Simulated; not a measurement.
# Au4Lu4, a composed functional: a self-consistent calculation at fixed positions

Program: an electronic-structure code (development build), plane waves with its own PAW datasets. The cell is strained, with displaced atoms. It was generated, and needn't be a real material.

## Input

Lengths are in Å, energies in eV and positions fractional. Keys for the starting density, mixing and convergence are left out.

```yaml
crystal:
  lattice:
    - [3.591188, 3.584717, -3.60452]
    - [-3.58355, 3.578823, 3.606264]
    - [3.617943, 0.004691, 3.635965]
  atoms:
    - { symbol: Au, position: [0.973372, 0.007638, 0.999014] }
    - { symbol: Au, position: [0.477581, 0.464122, 0.991293] }
    - { symbol: Au, position: [0.741047, 0.2413, 0.450763] }
    - { symbol: Au, position: [0.249669, 0.729917, 0.495398] }
    - { symbol: Lu, position: [0.245894, 0.247962, 0.485232] }
    - { symbol: Lu, position: [0.707885, 0.760593, 0.48805] }
    - { symbol: Lu, position: [0.519056, 0.031828, 0.956554] }
    - { symbol: Lu, position: [0.967062, 0.531699, 0.079916] }
kpoints:
  mp_grid: { grid: [3, 3, 4], shift: [0.0, 0.5, 0.5] }
magnetization:
  spin_polarized: false
scf:
  occupations: { method: fermi_dirac }
  lower_state_search: "off"
hamiltonian:
  pseudopotentials: { kind: paw }
  xc: { exchange: { b88: 0.35, rpbe: 0.65 }, correlation: pbe }
basis:
  ecutwfc: 420
```

## Result

- Free energy: -111707.8810 eV per cell, -13963.4851 eV per atom (its zero depends on the PAW datasets)
- Energy extrapolated to zero smearing: -111707.8108 eV per cell
- Valence electrons: 176
- k-points at the start of the run: 18
- Spin: not polarised

Electrons near each atom are the smooth valence density's integral over a sphere (radii in Å: Au 1.40, Lu 1.40). The spheres may overlap, only waves up to 11 Å⁻¹ are summed, and the values aren't ionic charges.

| Atom | Electrons |
|---|---|
| Au 1 | 17.86 |
| Au 2 | 17.89 |
| Au 3 | 17.95 |
| Au 4 | 17.89 |
| Lu 5 | 22.76 |
| Lu 6 | 22.82 |
| Lu 7 | 22.83 |
| Lu 8 | 22.88 |

Long-wave Fourier components of the smooth valence density, as its integral over the cell times exp(-iG·r), in electrons:

| h k l | d, Å | Re | Im |
|---|---|---|---|
| 1 0 0 | 5.860 | -6.50 | 6.86 |
| 0 1 0 | 5.854 | 0.95 | -4.69 |
| 0 0 1 | 5.129 | -2.55 | -12.5 |
| 1 -1 0 | 5.086 | 0.35 | 1.08 |
| 0 1 1 | 3.866 | 0.38 | 8.61 |
| 1 0 -1 | 3.862 | -1.52 | 21.9 |
| 1 0 1 | 3.857 | 8.23 | -7.00 |
| 0 1 -1 | 3.849 | 2.67 | -18.1 |
| 1 -1 -1 | 3.621 | -14.2 | -19.9 |
| 1 -1 1 | 3.603 | -19.5 | -8.77 |
| 1 1 0 | 3.582 | -21.2 | 11.0 |
| 2 -1 0 | 3.066 | -4.62 | -9.91 |
| 1 -2 0 | 3.063 | 6.84 | 12.8 |
| 1 1 1 | 2.939 | 1.32 | 15.3 |

This state isn't known to be the ground state.
